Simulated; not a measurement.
# Nb2SeSC, PBE: a self-consistent calculation at fixed positions

Program: an electronic-structure code (development build), plane waves with its own PAW datasets. The cell is a crystal's, with a point defect. It was generated, and needn't be a real material.

## Input

Lengths are in Å, energies in eV and positions fractional. Keys for the starting density, mixing and convergence are left out.

```yaml
crystal:
  lattice:
    - [1.763602, 2.872486, 0.021998]
    - [-1.67399, 2.820748, -0.036904]
    - [0.122842, -1.920058, 8.985852]
  atoms:
    - { symbol: Nb, position: [0.379542, 0.380964, 0.142189], spin: 1, spin_axis: [0.59399, 0.60981, -0.5247] }
    - { symbol: Nb, position: [0.690583, 0.618853, 0.871034], spin: 1, spin_axis: [0.55413, 0.22734, -0.80078] }
    - { symbol: Se, position: [0.194226, 0.244552, 0.683681] }
    - { symbol: S, position: [0.731975, 0.863729, 0.299843] }
    - { symbol: C, position: [0.032766, 0.017913, 0.983106] }
kpoints:
  mp_grid: { grid: [6, 6, 2], shift: [0.0, 0.5, 0.0] }
magnetization:
  noncollinear: true
  spin_orbit: false
scf:
  occupations: { method: fermi_dirac }
hamiltonian:
  pseudopotentials: { kind: paw }
  xc: pbe
basis:
  ecutwfc: 420
```

## Result

- Free energy: -15729.7170 eV per cell, -3145.9434 eV per atom (its zero depends on the PAW datasets)
- Energy extrapolated to zero smearing: -15729.6883 eV per cell
- Valence electrons: 52
- k-points at the start of the run: 36
- Spin: spinor wavefunctions, with every site's spin moment under 0.01 μB

Electrons near each atom are the smooth valence density's integral over a sphere (radii in Å: Nb 1.40, Se 1.40, S 1.32, C 1.06). The spheres may overlap, only waves up to 11 Å⁻¹ are summed, and the values aren't ionic charges.

| Atom | Electrons |
|---|---|
| Nb 1 | 11.56 |
| Nb 2 | 11.70 |
| Se 3 | 15.20 |
| S 4 | 5.59 |
| C 5 | 3.91 |

Long-wave Fourier components of the smooth valence density, as its integral over the cell times exp(-iG·r), in electrons:

| h k l | d, Å | Re | Im |
|---|---|---|---|
| 0 0 1 | 8.977 | 11.6 | 8.45 |
| 0 0 2 | 4.488 | -11.6 | -6.46 |
| 0 0 3 | 2.992 | 3.49 | 0.24 |
| 1 0 0 | 2.972 | -1.54 | -6.41 |
| 1 0 -1 | 2.895 | -7.38 | -1.63 |
| 0 1 0 | 2.875 | -5.21 | -9.00 |
| 0 1 -1 | 2.855 | -9.42 | 4.46 |
| 1 1 -1 | 2.832 | -8.85 | 9.17 |
| 1 1 0 | 2.781 | -11.3 | -2.89 |
| 1 0 1 | 2.754 | 0.09 | 9.69 |
| 0 1 1 | 2.634 | 0.62 | 2.98 |
| 1 1 -2 | 2.627 | 1.82 | -3.81 |
| 0 1 -2 | 2.589 | 17.3 | 5.06 |
| 1 0 -2 | 2.580 | 17.6 | 4.95 |

This state isn't known to be the ground state.
